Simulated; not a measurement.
# Pr4Cu4S7, r2SCAN: a self-consistent calculation at fixed positions

Program: an electronic-structure code (development build), plane waves with its own PAW datasets. The cell is a crystal's, with a point defect. It was generated, and needn't be a real material.

## Input

Lengths are in Å, energies in eV and positions fractional. Keys for the starting density, mixing and convergence are left out.

```yaml
crystal:
  lattice:
    - [6.679611, -0.075864, 0.07782]
    - [-0.083589, 7.40516, -0.222155]
    - [-0.976008, -0.196761, 6.779533]
  atoms:
    - { symbol: Pr, position: [0.808052, 0.043386, 0.198346] }
    - { symbol: Pr, position: [0.198462, 0.551258, 0.304196] }
    - { symbol: Pr, position: [0.188983, 0.947736, 0.801282] }
    - { symbol: Pr, position: [0.805324, 0.452631, 0.69727] }
    - { symbol: Cu, position: [0.403756, 0.161232, 0.437061] }
    - { symbol: Cu, position: [0.584821, 0.657742, 0.065428] }
    - { symbol: Cu, position: [0.587512, 0.844817, 0.56261] }
    - { symbol: Cu, position: [0.413171, 0.341129, 0.934272] }
    - { symbol: S, position: [0.41286, 0.614245, 0.72469] }
    - { symbol: S, position: [0.586627, 0.1194, 0.775873] }
    - { symbol: S, position: [0.586373, 0.390211, 0.284917] }
    - { symbol: S, position: [0.084998, 0.227573, 0.497881] }
    - { symbol: S, position: [0.917742, 0.731207, 0.001972] }
    - { symbol: S, position: [0.909777, 0.773438, 0.493326] }
    - { symbol: S, position: [0.075002, 0.2747, 0.01031] }
kpoints:
  mp_grid: { grid: [3, 3, 3], shift: [0.0, 0.0, 0.0] }
magnetization:
  spin_polarized: false
scf:
  occupations: { method: fermi_dirac }
  lower_state_search: standard
hamiltonian:
  pseudopotentials: { kind: paw }
  xc: r2scan
basis:
  ecutwfc: 500
```

## Result

- Free energy: -60675.9026 eV per cell, -4045.0602 eV per atom (its zero depends on the PAW datasets)
- Energy extrapolated to zero smearing: -60675.1904 eV per cell
- Valence electrons: 170
- k-points at the start of the run: 14
- Spin: not polarised

Electrons near each atom are the smooth valence density's integral over a sphere (radii in Å: Pr 1.40, Cu 1.40, S 1.32). The spheres may overlap, only waves up to 11 Å⁻¹ are summed, and the values aren't ionic charges.

| Atom | Electrons |
|---|---|
| Pr 1 | 10.31 |
| Pr 2 | 10.31 |
| Pr 3 | 10.30 |
| Pr 4 | 10.31 |
| Cu 5 | 18.45 |
| Cu 6 | 18.40 |
| Cu 7 | 18.44 |
| Cu 8 | 18.51 |
| S 9 | 5.39 |
| S 10 | 5.42 |
| S 11 | 5.38 |
| S 12 | 5.43 |
| S 13 | 5.44 |
| S 14 | 5.42 |
| S 15 | 5.42 |

Long-wave Fourier components of the smooth valence density, as its integral over the cell times exp(-iG·r), in electrons:

| h k l | d, Å | Re | Im |
|---|---|---|---|
| 0 1 0 | 7.394 | -4.01 | -3.05 |
| 0 0 1 | 6.781 | -1.67 | 4.44 |
| 1 0 0 | 6.620 | -41.2 | 1.95 |
| 0 1 -1 | 5.155 | -21.5 | -3.33 |
| 1 0 -1 | 5.085 | -1.16 | 5.17 |
| 1 -1 0 | 5.009 | 28.5 | -0.49 |
| 1 1 0 | 4.858 | -20.4 | 4.18 |
| 0 1 1 | 4.854 | -25.8 | 3.24 |
| 1 0 1 | 4.452 | 2.54 | -2.81 |
| 1 1 -1 | 4.233 | 12.5 | 1.67 |
| 1 -1 -1 | 4.148 | 13.1 | 5.15 |
| 1 -1 1 | 3.920 | 39.5 | -4.59 |
| 1 1 1 | 3.716 | 41.9 | 0.28 |
| 0 2 0 | 3.697 | -14.7 | -2.38 |

This state isn't known to be the ground state.
